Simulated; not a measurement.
# Cu4S8Yb4, PBE: a self-consistent calculation at fixed positions

Program: an electronic-structure code (development build), plane waves with its own PAW datasets. The cell is a slab in vacuum. It was generated, and needn't be a real material.

## Input

Lengths are in Å, energies in eV and positions fractional. Keys for the starting density, mixing and convergence are left out.

```yaml
crystal:
  lattice:
    - [6.1997, 0.0, 0.0]
    - [-0.14304, 12.903556, 0.0]
    - [0.0, 0.0, 13.213634]
  atoms:
    - { symbol: Cu, position: [0.410313, 0.451166, 0.21879] }
    - { symbol: Cu, position: [0.901201, 0.056424, 0.071501] }
    - { symbol: Cu, position: [0.129915, 0.950517, 0.221438] }
    - { symbol: Cu, position: [0.605324, 0.555062, 0.072944] }
    - { symbol: S, position: [0.243776, 0.301058, 0.221797] }
    - { symbol: S, position: [0.738678, 0.210134, 0.075319] }
    - { symbol: S, position: [0.30317, 0.800903, 0.216903] }
    - { symbol: S, position: [0.787142, 0.712372, 0.071222] }
    - { symbol: Yb, position: [0.518538, 0.141695, 0.220858] }
    - { symbol: Yb, position: [0.993862, 0.366161, 0.073883] }
    - { symbol: Yb, position: [0.021805, 0.642409, 0.224964] }
    - { symbol: Yb, position: [0.523564, 0.8705, 0.075342] }
    - { symbol: S, position: [0.784588, 0.466286, 0.222482] }
    - { symbol: S, position: [0.274215, 0.040013, 0.070836] }
    - { symbol: S, position: [0.764806, 0.971369, 0.216948] }
    - { symbol: S, position: [0.240924, 0.543399, 0.071639] }
kpoints:
  mp_grid: { grid: [3, 2, 1], shift: [0.5, 0.5, 0.0] }
magnetization:
  spin_polarized: false
scf:
  occupations: { method: fermi_dirac }
  lower_state_search: "off"
hamiltonian:
  pseudopotentials: { kind: paw }
  xc: pbe
basis:
  ecutwfc: 420
```

## Result

- Free energy: -88908.9873 eV per cell, -5556.8117 eV per atom (its zero depends on the PAW datasets)
- Energy extrapolated to zero smearing: -88908.5981 eV per cell
- Valence electrons: 220
- k-points at the start of the run: 3
- Spin: not polarised

Electrons near each atom are the smooth valence density's integral over a sphere (radii in Å: Cu 1.40, S 1.32, Yb 1.40). The spheres may overlap, only waves up to 11 Å⁻¹ are summed, and the values aren't ionic charges.

| Atom | Electrons |
|---|---|
| Cu 1 | 18.54 |
| Cu 2 | 18.53 |
| Cu 3 | 18.52 |
| Cu 4 | 18.46 |
| S 5 | 5.39 |
| S 6 | 5.45 |
| S 7 | 5.43 |
| S 8 | 5.33 |
| Yb 9 | 22.04 |
| Yb 10 | 22.04 |
| Yb 11 | 21.99 |
| Yb 12 | 22.09 |
| S 13 | 5.33 |
| S 14 | 5.32 |
| S 15 | 5.38 |
| S 16 | 5.32 |

Long-wave Fourier components of the smooth valence density, as its integral over the cell times exp(-iG·r), in electrons:

| h k l | d, Å | Re | Im |
|---|---|---|---|
| 0 0 1 | 13.214 | 115 | -153 |
| 0 1 0 | 12.904 | 0.60 | -0.48 |
| 0 1 1 | 9.232 | 0.66 | -0.97 |
| 0 1 -1 | 9.232 | 0.93 | -0.49 |
| 0 0 2 | 6.607 | -33.0 | -115 |
| 0 2 0 | 6.452 | 44.1 | -1.33 |
| 1 0 0 | 6.199 | -1.84 | 2.39 |
| 0 1 2 | 5.881 | -0.47 | -1.46 |
| 0 1 -2 | 5.881 | 1.29 | 0.37 |
| 0 2 1 | 5.798 | 18.8 | -23.5 |
| 0 2 -1 | 5.798 | 30.4 | 36.8 |
| 1 0 1 | 5.612 | -11.3 | 20.5 |
| 1 0 -1 | 5.612 | 10.6 | 15.6 |
| 1 -1 0 | 5.612 | -8.48 | 1.37 |

This state isn't known to be the ground state.
